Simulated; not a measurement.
# W, r2SCAN: a self-consistent calculation at fixed positions

Program: an electronic-structure code (development build), plane waves with its own PAW datasets. The cell is a known structure type with other elements put in, at an estimated volume. It was generated, and needn't be a real material.

## Input

Lengths are in Å, energies in eV and positions fractional. Keys for the starting density, mixing and convergence are left out.

```yaml
crystal:
  lattice:
    - [-1.693588, 1.693588, 1.397157]
    - [1.693588, -1.693588, 1.397157]
    - [1.693588, 1.693588, -1.397157]
  atoms:
    - { symbol: W, position: [0.0, 0.0, 0.0] }
kpoints:
  mp_grid: { grid: [8, 8, 7], shift: [0.5, 0.5, 0.5] }
magnetization:
  spin_polarized: false
scf:
  occupations: { method: fermi_dirac }
  lower_state_search: "off"
hamiltonian:
  pseudopotentials: { kind: paw }
  xc: r2scan
basis:
  ecutwfc: 500
```

## Result

- Free energy: -10396.9410 eV per cell, -10396.9410 eV per atom (its zero depends on the PAW datasets)
- Energy extrapolated to zero smearing: -10396.9304 eV per cell
- Valence electrons: 14
- k-points at the start of the run: 128
- Spin: not polarised

Electrons near each atom are the smooth valence density's integral over a sphere (radii in Å: W 1.40). The spheres may overlap, only waves up to 11 Å⁻¹ are summed, and the values aren't ionic charges.

| Atom | Electrons |
|---|---|
| W 1 | 12.67 |

Long-wave Fourier components of the smooth valence density, as its integral over the cell times exp(-iG·r), in electrons:

| h k l | d, Å | Re | Im |
|---|---|---|---|
| 0 0 1 | 2.395 | 5.38 | 0.00 |
| 1 -1 0 | 2.395 | 5.40 | 0.00 |
| 1 0 0 | 2.155 | 4.45 | 0.00 |
| 0 1 -1 | 2.155 | 4.45 | 0.00 |
| 0 1 0 | 2.155 | 4.45 | 0.00 |
| 1 0 -1 | 2.155 | 4.45 | 0.00 |
| 1 -1 1 | 1.694 | 2.62 | 0.00 |
| 1 -1 -1 | 1.694 | 2.62 | 0.00 |
| 1 1 -1 | 1.397 | 1.40 | 0.00 |
| 0 1 -2 | 1.332 | 1.18 | 0.00 |
| 1 0 1 | 1.332 | 1.18 | 0.00 |
| 0 1 1 | 1.332 | 1.18 | 0.00 |
| 1 0 -2 | 1.332 | 1.18 | 0.00 |
| 1 -2 0 | 1.332 | 1.18 | 0.00 |

This state isn't known to be the ground state.
